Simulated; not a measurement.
# LiCl, PBE with spin-orbit coupling: a self-consistent calculation at fixed positions

Program: an electronic-structure code (development build), plane waves with its own PAW datasets. The cell is a known structure type with other elements put in, at an estimated volume, with no exact symmetry. It was generated, and needn't be a real material.

## Input

Lengths are in Å, energies in eV and positions fractional. Keys for the starting density, mixing and convergence are left out.

```yaml
crystal:
  lattice:
    - [0.00470263, 2.46009988, 2.4198155]
    - [2.46029874, 0.01279096, 2.41172615]
    - [2.47467348, 2.46638629, -0.00158479]
  atoms:
    - { symbol: Li, position: [0.995762, 0.988107, 0.020472] }
    - { symbol: Cl, position: [0.472891, 0.512728, 0.475275] }
kpoints:
  mp_grid: { grid: [6, 6, 6], shift: [0.0, 0.0, 0.0] }
magnetization:
  noncollinear: true
  spin_orbit: true
scf:
  occupations: { method: fermi_dirac }
hamiltonian:
  pseudopotentials: { kind: paw_fr }
  xc: pbe
basis:
  ecutwfc: 420
```

## Result

- Free energy: -1287.7256 eV per cell, -643.8628 eV per atom (its zero depends on the PAW datasets)
- Energy extrapolated to zero smearing: -1287.7256 eV per cell
- Valence electrons: 10
- k-points at the start of the run: 112
- Spin: spinor wavefunctions, with every site's spin moment under 0.01 μB

Electrons near each atom are the smooth valence density's integral over a sphere (radii in Å: Li 1.40, Cl 1.28). The spheres may overlap, only waves up to 11 Å⁻¹ are summed, and the values aren't ionic charges.

| Atom | Electrons |
|---|---|
| Li 1 | 2.98 |
| Cl 2 | 6.33 |

Long-wave Fourier components of the smooth valence density, as its integral over the cell times exp(-iG·r), in electrons:

| h k l | d, Å | Re | Im |
|---|---|---|---|
| 0 0 1 | 2.833 | -1.45 | -0.76 |
| 1 1 1 | 2.830 | -1.37 | -0.86 |
| 1 0 0 | 2.823 | -1.41 | -0.51 |
| 0 1 0 | 2.811 | -1.43 | 0.40 |
| 0 1 1 | 2.465 | 4.17 | 0.10 |
| 1 0 1 | 2.457 | 4.01 | 0.62 |
| 1 1 0 | 2.417 | 4.03 | 0.38 |
| 1 1 2 | 1.747 | 2.06 | 0.08 |
| 1 -1 0 | 1.733 | 2.07 | 0.12 |
| 1 0 -1 | 1.729 | 2.07 | 0.22 |
| 2 1 1 | 1.725 | 2.01 | 0.29 |
| 1 2 1 | 1.722 | 2.06 | 0.18 |
| 0 1 -1 | 1.720 | 2.01 | 0.11 |
| 0 1 2 | 1.488 | 1.01 | -0.28 |

This state isn't known to be the ground state.
